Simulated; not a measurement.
# Cs2Gd2S4, a composed functional: a self-consistent calculation at fixed positions

Program: an electronic-structure code (development build), plane waves with its own PAW datasets. The cell is strained, with displaced atoms. It was generated, and needn't be a real material.

## Input

Lengths are in Å, energies in eV and positions fractional. Keys for the starting density, mixing and convergence are left out.

```yaml
crystal:
  lattice:
    - [2.105592, 3.667354, -0.011359]
    - [-2.094883, 3.661171, -0.017675]
    - [0.024581, -0.065235, 16.36748]
  atoms:
    - { symbol: Cs, position: [0.43421, 0.309111, 0.231159] }
    - { symbol: Cs, position: [0.665579, 0.618399, 0.753342] }
    - { symbol: Gd, position: [0.04596, 0.048704, 0.014978] }
    - { symbol: Gd, position: [0.020483, 0.002453, 0.510141] }
    - { symbol: S, position: [0.30804, 0.355967, 0.567487] }
    - { symbol: S, position: [0.611441, 0.633569, 0.096039] }
    - { symbol: S, position: [0.310682, 0.486337, 0.879769] }
    - { symbol: S, position: [0.644799, 0.682766, 0.392839] }
kpoints:
  mp_grid: { grid: [5, 5, 2], shift: [0.5, 0.5, 0.0] }
magnetization:
  spin_polarized: false
scf:
  occupations: { method: fermi_dirac, width: 0.0286 }
  lower_state_search: standard
hamiltonian:
  pseudopotentials: { kind: paw }
  xc: { exchange: r2scan, correlation: pbesol }
basis:
  ecutwfc: 500
```

## Result

- Free energy: -33738.1417 eV per cell, -4217.2677 eV per atom (its zero depends on the PAW datasets)
- Energy extrapolated to zero smearing: -33738.1241 eV per cell
- Valence electrons: 78
- k-points at the start of the run: 26
- Spin: not polarised

Electrons near each atom are the smooth valence density's integral over a sphere (radii in Å: Cs 1.40, Gd 1.40, S 1.32). The spheres may overlap, only waves up to 11 Å⁻¹ are summed, and the values aren't ionic charges.

| Atom | Electrons |
|---|---|
| Cs 1 | 6.74 |
| Cs 2 | 6.75 |
| Gd 3 | 15.76 |
| Gd 4 | 15.76 |
| S 5 | 5.53 |
| S 6 | 5.56 |
| S 7 | 5.28 |
| S 8 | 5.19 |

Long-wave Fourier components of the smooth valence density, as its integral over the cell times exp(-iG·r), in electrons:

| h k l | d, Å | Re | Im |
|---|---|---|---|
| 0 0 1 | 16.367 | 0.30 | -1.01 |
| 0 0 2 | 8.184 | 24.6 | -4.78 |
| 0 0 3 | 5.456 | -6.47 | -2.36 |
| 0 0 4 | 4.092 | 22.2 | -10.7 |
| 1 1 0 | 3.664 | 18.5 | -8.73 |
| 1 0 0 | 3.649 | 9.93 | -4.68 |
| 0 1 0 | 3.640 | 9.17 | -2.05 |
| 1 1 -1 | 3.582 | 1.93 | -5.46 |
| 1 1 1 | 3.570 | 1.85 | -5.44 |
| 1 0 -1 | 3.562 | -2.49 | -4.38 |
| 1 0 1 | 3.561 | -0.01 | 1.17 |
| 0 1 -1 | 3.558 | -0.14 | 1.15 |
| 0 1 1 | 3.548 | -4.17 | -4.64 |
| 1 1 -2 | 3.354 | 21.9 | -5.16 |

This state isn't known to be the ground state.
